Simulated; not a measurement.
# Tl2Ti2P2S10, PBE: a self-consistent calculation at fixed positions

Program: an electronic-structure code (development build), plane waves with its own PAW datasets. The cell is strained, with displaced atoms. It was generated, and needn't be a real material.

## Input

Lengths are in Å, energies in eV and positions fractional. Keys for the starting density, mixing and convergence are left out.

```yaml
crystal:
  lattice:
    - [6.218467, -0.178371, 0.140275]
    - [-0.43776, 7.048603, 0.176116]
    - [-0.928631, -2.3093, 8.545316]
  atoms:
    - { symbol: Tl, position: [0.273264, 0.31906, 0.542652] }
    - { symbol: Tl, position: [0.730211, 0.684224, 0.459396] }
    - { symbol: Ti, position: [0.497268, 0.277823, 0.999254] }
    - { symbol: Ti, position: [0.496563, 0.721706, 0.001818] }
    - { symbol: P, position: [0.726216, 0.100105, 0.275496] }
    - { symbol: P, position: [0.275982, 0.893548, 0.726469] }
    - { symbol: S, position: [0.402352, 0.063231, 0.175275] }
    - { symbol: S, position: [0.599504, 0.938421, 0.82642] }
    - { symbol: S, position: [0.332947, 0.543754, 0.132488] }
    - { symbol: S, position: [0.66114, 0.459534, 0.864301] }
    - { symbol: S, position: [0.850405, 0.314786, 0.174544] }
    - { symbol: S, position: [0.150235, 0.680257, 0.819412] }
    - { symbol: S, position: [0.162579, 0.164776, 0.830724] }
    - { symbol: S, position: [0.8384, 0.832674, 0.16727] }
    - { symbol: S, position: [0.767347, 0.182822, 0.500537] }
    - { symbol: S, position: [0.220722, 0.814892, 0.495308] }
kpoints:
  mp_grid: { grid: [3, 3, 2], shift: [0.0, 0.5, 0.0] }
magnetization:
  spin_polarized: false
scf:
  occupations: { method: fermi_dirac }
  lower_state_search: "off"
hamiltonian:
  pseudopotentials: { kind: paw }
  xc: pbe
basis:
  ecutwfc: 420
```

## Result

- Free energy: -38430.4977 eV per cell, -2401.9061 eV per atom (its zero depends on the PAW datasets)
- Energy extrapolated to zero smearing: -38430.4955 eV per cell
- Valence electrons: 120
- k-points at the start of the run: 10
- Spin: not polarised

Electrons near each atom are the smooth valence density's integral over a sphere (radii in Å: Tl 1.40, Ti 1.40, P 1.39, S 1.32). The spheres may overlap, only waves up to 11 Å⁻¹ are summed, and the values aren't ionic charges.

| Atom | Electrons |
|---|---|
| Tl 1 | 11.12 |
| Tl 2 | 11.13 |
| Ti 3 | 11.14 |
| Ti 4 | 11.19 |
| P 5 | 5.60 |
| P 6 | 5.57 |
| S 7 | 5.45 |
| S 8 | 5.44 |
| S 9 | 5.44 |
| S 10 | 5.41 |
| S 11 | 5.42 |
| S 12 | 5.47 |
| S 13 | 5.38 |
| S 14 | 5.39 |
| S 15 | 5.48 |
| S 16 | 5.42 |

Long-wave Fourier components of the smooth valence density, as its integral over the cell times exp(-iG·r), in electrons:

| h k l | d, Å | Re | Im |
|---|---|---|---|
| 0 0 1 | 8.623 | 9.44 | 0.10 |
| 0 1 0 | 6.835 | -1.93 | 0.28 |
| 1 0 0 | 6.167 | -25.4 | -0.38 |
| 0 1 -1 | 6.107 | -0.29 | 0.21 |
| 1 0 -1 | 5.268 | -34.7 | -0.29 |
| 1 -1 0 | 4.853 | 8.10 | 0.07 |
| 0 1 1 | 4.829 | -2.05 | -0.53 |
| 1 0 1 | 4.797 | -5.42 | -0.56 |
| 1 -1 1 | 4.403 | -2.67 | 0.66 |
| 1 1 0 | 4.346 | -3.56 | 0.94 |
| 0 0 2 | 4.311 | 22.1 | -0.24 |
| 1 1 -1 | 4.278 | 5.77 | -0.56 |
| 0 1 -2 | 4.112 | -6.51 | -0.34 |
| 1 -1 -1 | 4.075 | -9.66 | 0.18 |

This state isn't known to be the ground state.
